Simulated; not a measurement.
# Os2LuSi2, a composed functional: a self-consistent calculation at fixed positions

Program: an electronic-structure code (development build), plane waves with its own PAW datasets. The cell is strained, with displaced atoms. It was generated, and needn't be a real material.

## Input

Lengths are in Å, energies in eV and positions fractional. Keys for the starting density, mixing and convergence are left out.

```yaml
crystal:
  lattice:
    - [0.043253, 3.973546, -0.071806]
    - [3.95931, 0.043253, 0.030161]
    - [1.966238, 2.091831, -4.735452]
  atoms:
    - { symbol: Os, position: [0.726875, 0.240542, 0.489484] }
    - { symbol: Os, position: [0.231668, 0.76385, 0.44676] }
    - { symbol: Lu, position: [0.05267, 0.048251, 0.952756] }
    - { symbol: Si, position: [0.382358, 0.350721, 0.229136] }
    - { symbol: Si, position: [0.634598, 0.595894, 0.730669] }
kpoints:
  mp_grid: { grid: [3, 3, 3], shift: [0, 0, 0] }
magnetization:
  spin_polarized: false
scf:
  occupations: { method: gaussian, width: 0.0859 }
hamiltonian:
  pseudopotentials: { kind: paw }
  xc:
    exchange: pbe
    correlation: pbe
    exx: [{ coeff: 0.26, omega: 1.067 }, { coeff: 0.04 }]
basis:
  ecutwfc: 420
```

## Result

The hybrid ran on the mesh above. Its free energy and density were then corrected to a 5×5×4 mesh, by adding the change that a PBE run showed between the two meshes.

- Free energy: -38776.8116 eV per cell, -7755.3623 eV per atom (its zero depends on the PAW datasets)
- Valence electrons: 65
- k-points at the start of the run: 14
- Spin: not polarised

Electrons near each atom are the smooth valence density's integral over a sphere (radii in Å: Os 1.40, Lu 1.40, Si 1.40). The spheres may overlap, only waves up to 11 Å⁻¹ are summed, and the values aren't ionic charges.

| Atom | Electrons |
|---|---|
| Os 1 | 15.54 |
| Os 2 | 15.56 |
| Lu 3 | 23.05 |
| Si 4 | 4.77 |
| Si 5 | 4.64 |

Long-wave Fourier components of the smooth valence density, as its integral over the cell times exp(-iG·r), in electrons:

| h k l | d, Å | Re | Im |
|---|---|---|---|
| 0 0 1 | 4.712 | -4.47 | 1.16 |
| 1 0 1 | 3.707 | 14.1 | -1.73 |
| 0 1 0 | 3.670 | 17.4 | -6.17 |
| 0 1 1 | 3.629 | 18.0 | -0.59 |
| 1 0 0 | 3.613 | 15.2 | -6.12 |
| 1 1 1 | 2.835 | 1.18 | -10.5 |
| 1 -1 0 | 2.773 | 1.53 | -3.36 |
| 1 0 2 | 2.508 | 18.8 | 6.04 |
| 0 1 -1 | 2.479 | 10.4 | -7.86 |
| 1 1 2 | 2.445 | 27.1 | 6.28 |
| 0 1 2 | 2.442 | 12.5 | 3.59 |
| 1 -1 1 | 2.428 | 27.4 | 8.66 |
| 1 0 -1 | 2.422 | 14.8 | -8.99 |
| 1 1 0 | 2.414 | 25.7 | -7.15 |

This state isn't known to be the ground state.
